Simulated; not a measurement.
# Zn4Pd2O8, a composed functional: a self-consistent calculation at fixed positions

Program: an electronic-structure code (development build), plane waves with its own PAW datasets. The cell is strained, with displaced atoms. It was generated, and needn't be a real material.

## Input

Lengths are in Å, energies in eV and positions fractional. Keys for the starting density, mixing and convergence are left out.

```yaml
crystal:
  lattice:
    - [-0.030773, 4.146153, 4.203037]
    - [4.323885, -0.173112, 4.345376]
    - [4.295381, 4.259988, -0.144608]
  atoms:
    - { symbol: Zn, position: [0.496124, 0.498655, 0.508035] }
    - { symbol: Zn, position: [0.995507, 0.503675, 0.504581] }
    - { symbol: Zn, position: [0.502419, 0.489668, 0.003109] }
    - { symbol: Zn, position: [0.500476, 0.994983, 0.494976] }
    - { symbol: Pd, position: [0.869171, 0.875638, 0.868864] }
    - { symbol: Pd, position: [0.128311, 0.117913, 0.126109] }
    - { symbol: O, position: [0.249552, 0.247032, 0.249348] }
    - { symbol: O, position: [0.259278, 0.752863, 0.739649] }
    - { symbol: O, position: [0.243281, 0.246805, 0.762097] }
    - { symbol: O, position: [0.747891, 0.251856, 0.746576] }
    - { symbol: O, position: [0.740495, 0.250245, 0.246634] }
    - { symbol: O, position: [0.750324, 0.746363, 0.75265] }
    - { symbol: O, position: [0.250091, 0.749994, 0.253701] }
    - { symbol: O, position: [0.749692, 0.741696, 0.260318] }
kpoints:
  mp_grid: { grid: [4, 4, 4], shift: [0.0, 0.0, 0.5] }
magnetization:
  spin_polarized: false
scf:
  occupations: { method: gaussian, width: 0.0111 }
  lower_state_search: "off"
hamiltonian:
  pseudopotentials: { kind: paw }
  xc:
    exchange: { pbe: { weight: 1.0, kappa: 0.721, mu: 0.1281 } }
    correlation: lda
basis:
  ecutwfc: 420
```

## Result

- Free energy: -31675.9794 eV per cell, -2262.5700 eV per atom (its zero depends on the PAW datasets)
- Energy extrapolated to zero smearing: -31675.9791 eV per cell
- Valence electrons: 132
- k-points at the start of the run: 32
- Spin: not polarised

Electrons near each atom are the smooth valence density's integral over a sphere (radii in Å: Zn 1.40, Pd 1.40, O 0.95). The spheres may overlap, only waves up to 11 Å⁻¹ are summed, and the values aren't ionic charges.

| Atom | Electrons |
|---|---|
| Zn 1 | 11.40 |
| Zn 2 | 11.37 |
| Zn 3 | 11.38 |
| Zn 4 | 11.39 |
| Pd 5 | 18.00 |
| Pd 6 | 18.17 |
| O 7 | 5.70 |
| O 8 | 5.66 |
| O 9 | 5.66 |
| O 10 | 5.65 |
| O 11 | 5.66 |
| O 12 | 5.73 |
| O 13 | 5.65 |
| O 14 | 5.63 |

Long-wave Fourier components of the smooth valence density, as its integral over the cell times exp(-iG·r), in electrons:

| h k l | d, Å | Re | Im |
|---|---|---|---|
| 0 1 0 | 5.120 | 1.04 | 0.26 |
| 0 0 1 | 5.075 | -0.11 | 0.58 |
| 1 0 0 | 4.899 | -0.46 | 0.42 |
| 1 1 1 | 4.853 | -1.09 | -0.01 |
| 1 1 0 | 4.339 | -0.12 | -0.44 |
| 0 1 1 | 4.325 | 0.10 | -2.89 |
| 1 0 1 | 4.282 | -1.43 | 0.30 |
| 0 1 -1 | 3.155 | 23.5 | -1.25 |
| 1 0 -1 | 3.065 | 23.1 | -0.70 |
| 1 -1 0 | 3.064 | 23.0 | -1.49 |
| 1 2 1 | 3.061 | -23.1 | -1.37 |
| 1 1 2 | 3.022 | -22.8 | -3.55 |
| 2 1 1 | 2.952 | -22.5 | -1.38 |
| 1 2 0 | 2.664 | -29.4 | -2.53 |

This state isn't known to be the ground state.
